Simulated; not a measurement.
# Al8Th4, a composed functional: a self-consistent calculation at fixed positions

Program: an electronic-structure code (development build), plane waves with its own PAW datasets. The cell is strained, with displaced atoms. It was generated, and needn't be a real material.

## Input

Lengths are in Å, energies in eV and positions fractional. Keys for the starting density, mixing and convergence are left out.

```yaml
crystal:
  lattice:
    - [6.533903, 3.759165, 0.056269]
    - [-2.197172, 3.792428, -0.008981]
    - [4.427427, -0.000572, 8.24877]
  atoms:
    - { symbol: Al, position: [0.047233, 0.634226, 0.266329] }
    - { symbol: Al, position: [0.532603, 0.109362, 0.24319] }
    - { symbol: Al, position: [0.313816, 0.378534, 0.752003] }
    - { symbol: Al, position: [0.817801, 0.871851, 0.743725] }
    - { symbol: Al, position: [0.206974, 0.143645, 0.254778] }
    - { symbol: Al, position: [0.689613, 0.62528, 0.233987] }
    - { symbol: Al, position: [0.442061, 0.872027, 0.733262] }
    - { symbol: Al, position: [0.948923, 0.362551, 0.749622] }
    - { symbol: Th, position: [0.001563, 0.022623, 0.990723] }
    - { symbol: Th, position: [0.490387, 0.518449, 0.984723] }
    - { symbol: Th, position: [0.235761, 0.741396, 0.5026] }
    - { symbol: Th, position: [0.770367, 0.273311, 0.499321] }
kpoints:
  mp_grid: { grid: [3, 4, 3], shift: [0.5, 0.5, 0.0] }
magnetization:
  spin_polarized: false
scf:
  occupations: { method: fermi_dirac }
  lower_state_search: "off"
hamiltonian:
  pseudopotentials: { kind: paw }
  xc: { exchange: { b88: 0.31, pbe: 0.69 }, correlation: lyp }
basis:
  ecutwfc: 420
```

## Result

- Free energy: -57236.0958 eV per cell, -4769.6746 eV per atom (its zero depends on the PAW datasets)
- Energy extrapolated to zero smearing: -57236.0290 eV per cell
- Valence electrons: 72
- k-points at the start of the run: 18
- Spin: not polarised

Electrons near each atom are the smooth valence density's integral over a sphere (radii in Å: Al 1.40, Th 1.40). The spheres may overlap, only waves up to 11 Å⁻¹ are summed, and the values aren't ionic charges.

| Atom | Electrons |
|---|---|
| Al 1 | 2.34 |
| Al 2 | 2.37 |
| Al 3 | 2.44 |
| Al 4 | 2.42 |
| Al 5 | 2.44 |
| Al 6 | 2.25 |
| Al 7 | 2.40 |
| Al 8 | 2.42 |
| Th 9 | 8.52 |
| Th 10 | 8.54 |
| Th 11 | 8.58 |
| Th 12 | 8.54 |

Long-wave Fourier components of the smooth valence density, as the integral over the cell of the density times exp(-iG·r), in electrons:

| h k l | d, Å | Re | Im |
|---|---|---|---|
| 0 0 1 | 8.215 | -0.38 | 1.73 |
| 1 0 1 | 6.890 | -2.22 | -0.22 |
| 1 0 0 | 6.812 | 1.88 | -1.13 |
| 1 0 2 | 4.463 | 2.10 | 0.05 |
| 1 0 -1 | 4.400 | -1.72 | -0.24 |
| 0 1 -1 | 4.239 | 1.27 | -0.15 |
| 0 1 0 | 4.231 | -1.29 | -0.07 |
| 0 0 2 | 4.108 | 14.6 | 1.44 |
| 1 -1 1 | 3.794 | 18.6 | 2.83 |
| 1 1 0 | 3.784 | 18.1 | -1.93 |
| 2 0 1 | 3.769 | 16.1 | 0.86 |
| 1 -1 2 | 3.459 | -0.62 | 2.88 |
| 2 0 2 | 3.445 | -0.26 | 1.95 |
| 1 1 1 | 3.442 | 0.17 | 0.96 |

This state isn't known to be the ground state.
